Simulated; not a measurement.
# F6ScMnRb2, LDA +U: a self-consistent calculation at fixed positions

Program: an electronic-structure code (development build), plane waves with its own PAW datasets. The cell is a known structure type with other elements put in, then strained and with its atoms displaced. It was generated, and needn't be a real material.

## Input

Lengths are in Å, energies in eV and positions fractional. Keys for the starting density, mixing and convergence are left out.

```yaml
crystal:
  lattice:
    - [0.034377, 4.293464, 4.289671]
    - [4.422223, -0.054036, 4.378083]
    - [4.369041, 4.328694, -0.000853]
  atoms:
    - { symbol: F, position: [0.781833, 0.207811, 0.213476] }
    - { symbol: F, position: [0.221178, 0.782477, 0.218811] }
    - { symbol: F, position: [0.208333, 0.78313, 0.78864] }
    - { symbol: F, position: [0.785276, 0.224044, 0.783285] }
    - { symbol: F, position: [0.212008, 0.213708, 0.796268] }
    - { symbol: F, position: [0.775684, 0.795163, 0.204563] }
    - { symbol: Sc, position: [0.507137, 0.490287, 0.50385] }
    - { symbol: Mn, position: [0.996324, 0.003323, 0.989462], spin: 4.5 }
    - { symbol: Rb, position: [0.251848, 0.245597, 0.245114] }
    - { symbol: Rb, position: [0.75029, 0.742696, 0.754045] }
kpoints:
  mp_grid: { grid: [4, 4, 4], shift: [0.0, 0.0, 0.5] }
magnetization:
  spin_polarized: true
scf:
  occupations: { method: fermi_dirac, width: 0.0228 }
hamiltonian:
  pseudopotentials: { kind: paw }
  xc: lda
  hubbard:
    projectors: all-electron-ortho-atomic
    sites:
      - { species: Mn, l: d, u_eff: 6.58 }
      - { species: F, l: p, u_eff: 0.0 }
    v: [{ species: [Mn, F], l: [d, p], v: 0.32, r_cut: 2.175 }]
basis:
  ecutwfc: 420
```

## Result

- Free energy: -17040.1360 eV per cell, -1704.0136 eV per atom (its zero depends on the PAW datasets)
- Energy extrapolated to zero smearing: -17040.1207 eV per cell
- Valence electrons: 86
- k-points at the start of the run: 32
- Spin: collinear
- Total spin moment of the cell: about 6.0 μB

Electrons near each atom are the smooth valence density's integral over a sphere (radii in Å: F 0.96, Sc 1.40, Mn 1.40, Rb 1.40). The spheres may overlap, only waves up to 11 Å⁻¹ are summed, and the values aren't ionic charges. The spin moments are the program's own, from other spheres that don't overlap.

| Atom | Electrons | Spin moment, μB |
|---|---|---|
| F 1 | 6.72 | 0.03 |
| F 2 | 6.69 | 0.02 |
| F 3 | 6.73 | 0.03 |
| F 4 | 6.74 | 0.03 |
| F 5 | 6.73 | 0.03 |
| F 6 | 6.72 | 0.03 |
| Sc 7 | 9.30 | 0.73 |
| Mn 8 | 16.04 | 3.77 |
| Rb 9 | 7.44 | 0.01 |
| Rb 10 | 7.44 | 0.01 |

Long-wave Fourier components of the smooth valence density, as its integral over the cell times exp(-iG·r), in electrons:

| h k l | d, Å | Re | Im |
|---|---|---|---|
| 0 1 0 | 5.098 | 12.9 | -0.82 |
| 0 0 1 | 5.016 | 13.9 | 0.96 |
| 1 1 1 | 5.014 | 12.1 | 0.95 |
| 1 0 0 | 4.962 | 12.3 | 0.79 |
| 0 1 1 | 4.378 | 22.3 | -0.61 |
| 1 0 1 | 4.337 | 21.9 | 1.65 |
| 1 1 0 | 4.333 | 22.2 | -0.09 |
| 1 2 1 | 3.111 | 16.8 | 0.08 |
| 0 1 -1 | 3.097 | 16.9 | 0.73 |
| 1 -1 0 | 3.087 | 16.3 | 0.11 |
| 1 1 2 | 3.075 | 16.4 | 1.66 |
| 1 0 -1 | 3.049 | 16.6 | -1.60 |
| 2 1 1 | 3.034 | 15.7 | 1.96 |
| 0 2 1 | 2.658 | 1.09 | -0.88 |

This state isn't known to be the ground state.
